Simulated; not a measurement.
# YCl3, r2SCAN: a self-consistent calculation at fixed positions

Program: an electronic-structure code (development build), plane waves with its own PAW datasets. The system is an isolated atom, molecule or cluster in a periodic box.

## Input

Lengths are in Å, energies in eV and positions fractional. Keys for the starting density, mixing and convergence are left out.

```yaml
crystal:
  lattice:
    - [10.804815, 0.0, 0.0]
    - [0.0, 14.188559, 0.0]
    - [0.0, 0.0, 10.734291]
  atoms:
    - { symbol: "Y", position: [0.554040559, 0.501116688, 0.584807581], spin: 0.25 }
    - { symbol: Cl, position: [0.508791293, 0.317013153, 0.563549051], spin: 0.25 }
    - { symbol: Cl, position: [0.400086339, 0.535220839, 0.395522573], spin: 0.25 }
    - { symbol: Cl, position: [0.599913661, 0.682986847, 0.604477427], spin: 0.25 }
kpoints:
  mp_grid: { grid: [1, 1, 1], shift: [0.0, 0.0, 0.0] }
magnetization:
  spin_polarized: true
scf:
  occupations: { method: gaussian, width: 0.1596 }
hamiltonian:
  pseudopotentials: { kind: paw }
  xc: r2scan
basis:
  ecutwfc: 500
total_charge: 1
```

## Result

- Free energy: -7109.1331 eV per cell, -1777.2833 eV per atom (its zero depends on the PAW datasets)
- Energy extrapolated to zero smearing: -7109.1092 eV per cell
- Valence electrons: 31
- k-points at the start of the run: 1
- Spin: collinear
- Total spin moment of the cell: about -1.0 μB

Electrons near each atom are the smooth valence density's integral over a sphere (radii in Å: Y 1.40, Cl 1.28). The spheres may overlap, only waves up to 11 Å⁻¹ are summed, and the values aren't ionic charges. The spin moments are the program's own, from other spheres that don't overlap.

| Atom | Electrons | Spin moment, μB |
|---|---|---|
| Y 1 | 8.55 | 0.02 |
| Cl 2 | 6.05 | -0.27 |
| Cl 3 | 6.00 | -0.38 |
| Cl 4 | 6.07 | -0.23 |

Long-wave Fourier components of the smooth valence density, as its integral over the cell times exp(-iG·r), in electrons:

| h k l | d, Å | Re | Im |
|---|---|---|---|
| 0 1 0 | 14.189 | -21.7 | 1.59 |
| 1 0 0 | 10.805 | -26.3 | 3.42 |
| 0 0 1 | 10.734 | -24.8 | 7.26 |
| 1 1 0 | 8.596 | 16.0 | -1.03 |
| 1 -1 0 | 8.596 | 20.8 | -0.83 |
| 0 1 1 | 8.560 | 16.8 | -3.72 |
| 0 1 -1 | 8.560 | 17.9 | 2.86 |
| 1 0 1 | 7.615 | 15.1 | -9.41 |
| 1 0 -1 | 7.615 | 27.2 | 3.82 |
| 0 2 0 | 7.094 | 5.75 | -2.82 |
| 1 1 1 | 6.710 | -8.61 | 1.16 |
| 1 1 -1 | 6.710 | -17.5 | -0.65 |
| 1 -1 1 | 6.710 | -12.0 | 7.21 |
| 1 -1 -1 | 6.710 | -21.0 | -4.12 |

This state isn't known to be the ground state.
